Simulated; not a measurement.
# Pb2I2Yb2, PBE: a self-consistent calculation at fixed positions

Program: an electronic-structure code (development build), plane waves with its own PAW datasets. The cell is a known structure type with other elements put in, at an estimated volume. It was generated, and needn't be a real material.

## Input

Lengths are in Å, energies in eV and positions fractional. Keys for the starting density, mixing and convergence are left out.

```yaml
crystal:
  lattice:
    - [4.421713, 0.0, 0.0]
    - [0.0, 4.421713, 0.0]
    - [0.0, 0.0, 9.182772]
  atoms:
    - { symbol: Pb, position: [0.25, 0.25, 0.16392] }
    - { symbol: Pb, position: [0.75, 0.75, 0.83608] }
    - { symbol: I, position: [0.25, 0.25, 0.66297] }
    - { symbol: I, position: [0.75, 0.75, 0.33703] }
    - { symbol: Yb, position: [0.75, 0.25, 0.0] }
    - { symbol: Yb, position: [0.25, 0.75, 0.0] }
kpoints:
  mp_grid: { grid: [4, 4, 2], shift: [0.5, 0.5, 0.0] }
magnetization:
  spin_polarized: false
scf:
  occupations: { method: cold, width: 0.0603 }
  lower_state_search: "off"
hamiltonian:
  pseudopotentials: { kind: paw }
  xc: pbe
total_charge: -2
basis:
  ecutwfc: 420
```

## Result

- Free energy: -66400.4093 eV per cell, -11066.7349 eV per atom (its zero depends on the PAW datasets)
- Energy extrapolated to zero smearing: -66400.4132 eV per cell
- Valence electrons: 112
- k-points at the start of the run: 6
- Spin: not polarised

Electrons near each atom are the smooth valence density's integral over a sphere (radii in Å: Pb 1.40, I 1.40, Yb 1.40). The spheres may overlap, only waves up to 11 Å⁻¹ are summed, and the values aren't ionic charges.

| Atom | Electrons |
|---|---|
| Pb 1 | 12.60 |
| Pb 2 | 12.60 |
| I 3 | 15.18 |
| I 4 | 15.18 |
| Yb 5 | 22.75 |
| Yb 6 | 22.75 |

Long-wave Fourier components of the smooth valence density, as its integral over the cell times exp(-iG·r), in electrons:

| h k l | d, Å | Re | Im |
|---|---|---|---|
| 0 0 1 | 9.183 | 42.4 | 0.00 |
| 0 0 2 | 4.591 | 18.0 | 0.00 |
| 0 1 1 | 3.984 | 4.74 | 0.00 |
| 0 1 -1 | 3.984 | -4.74 | 0.00 |
| 1 0 1 | 3.984 | 4.74 | 0.00 |
| 1 0 -1 | 3.984 | -4.74 | 0.00 |
| 0 1 2 | 3.185 | -33.1 | 0.00 |
| 0 1 -2 | 3.185 | 33.1 | 0.00 |
| 1 0 2 | 3.185 | -33.1 | 0.00 |
| 1 0 -2 | 3.185 | 33.1 | 0.00 |
| 1 1 0 | 3.127 | -2.98 | 0.00 |
| 1 -1 0 | 3.127 | 2.98 | 0.00 |
| 0 0 3 | 3.061 | 38.9 | 0.00 |
| 1 1 1 | 2.960 | 35.3 | 0.00 |

This state isn't known to be the ground state.
